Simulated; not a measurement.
# Be4C2, a composed functional: a self-consistent calculation at fixed positions

Program: an electronic-structure code (development build), plane waves with its own PAW datasets. The cell is strained, with displaced atoms. It was generated, and needn't be a real material.

## Input

Lengths are in Å, energies in eV and positions fractional. Keys for the starting density, mixing and convergence are left out.

```yaml
crystal:
  lattice:
    - [-4.355286, 2.095973, 2.098706]
    - [2.194027, 0.009868, 2.121606]
    - [2.220122, 2.197157, -0.016226]
  atoms:
    - { symbol: Be, position: [0.133562, 0.401299, 0.373968] }
    - { symbol: Be, position: [0.622244, 0.896827, 0.852509] }
    - { symbol: Be, position: [0.374382, 0.124047, 0.106799] }
    - { symbol: Be, position: [0.862452, 0.61318, 0.650076] }
    - { symbol: C, position: [0.997538, 0.011365, 0.990637] }
    - { symbol: C, position: [0.511165, 0.532413, 0.486669] }
kpoints:
  mp_grid: { grid: [4, 7, 7], shift: [0.0, 0.0, 0.5] }
magnetization:
  spin_polarized: false
scf:
  occupations: { method: fermi_dirac, width: 0.0172 }
  lower_state_search: "off"
hamiltonian:
  pseudopotentials: { kind: paw }
  xc:
    exchange: { pbe: { weight: 1.0, kappa: 0.668, mu: 0.143 } }
    correlation: pbe
basis:
  ecutwfc: 420
```

## Result

- Free energy: -856.1723 eV per cell, -142.6954 eV per atom (its zero depends on the PAW datasets)
- Energy extrapolated to zero smearing: -856.1723 eV per cell
- Valence electrons: 16
- k-points at the start of the run: 99
- Spin: not polarised

Electrons near each atom are the smooth valence density's integral over a sphere (radii in Å: Be 1.31, C 1.06). The spheres may overlap, only waves up to 11 Å⁻¹ are summed, and the values aren't ionic charges.

| Atom | Electrons |
|---|---|
| Be 1 | 3.10 |
| Be 2 | 3.28 |
| Be 3 | 3.15 |
| Be 4 | 3.30 |
| C 5 | 4.13 |
| C 6 | 4.20 |

Long-wave Fourier components of the smooth valence density, as its integral over the cell times exp(-iG·r), in electrons:

| h k l | d, Å | Re | Im |
|---|---|---|---|
| 1 0 0 | 4.916 | -0.10 | 0.30 |
| 1 -1 -1 | 2.648 | -0.06 | -0.18 |
| 0 0 1 | 2.643 | 0.03 | 0.10 |
| 0 1 0 | 2.576 | 0.01 | 0.28 |
| 1 0 -1 | 2.527 | 4.16 | -0.40 |
| 0 1 1 | 2.502 | 4.04 | -0.27 |
| 1 -1 0 | 2.488 | 3.80 | 0.43 |
| 2 0 0 | 2.458 | 3.71 | -0.23 |
| 2 -1 -1 | 2.192 | 2.33 | -0.02 |
| 1 0 1 | 2.169 | 2.30 | 0.10 |
| 1 1 0 | 2.120 | 2.18 | -0.47 |
| 2 0 -1 | 1.990 | 0.05 | 0.29 |
| 2 -1 0 | 1.980 | -0.02 | 0.04 |
| 1 1 1 | 1.962 | -0.01 | 0.22 |

This state isn't known to be the ground state.
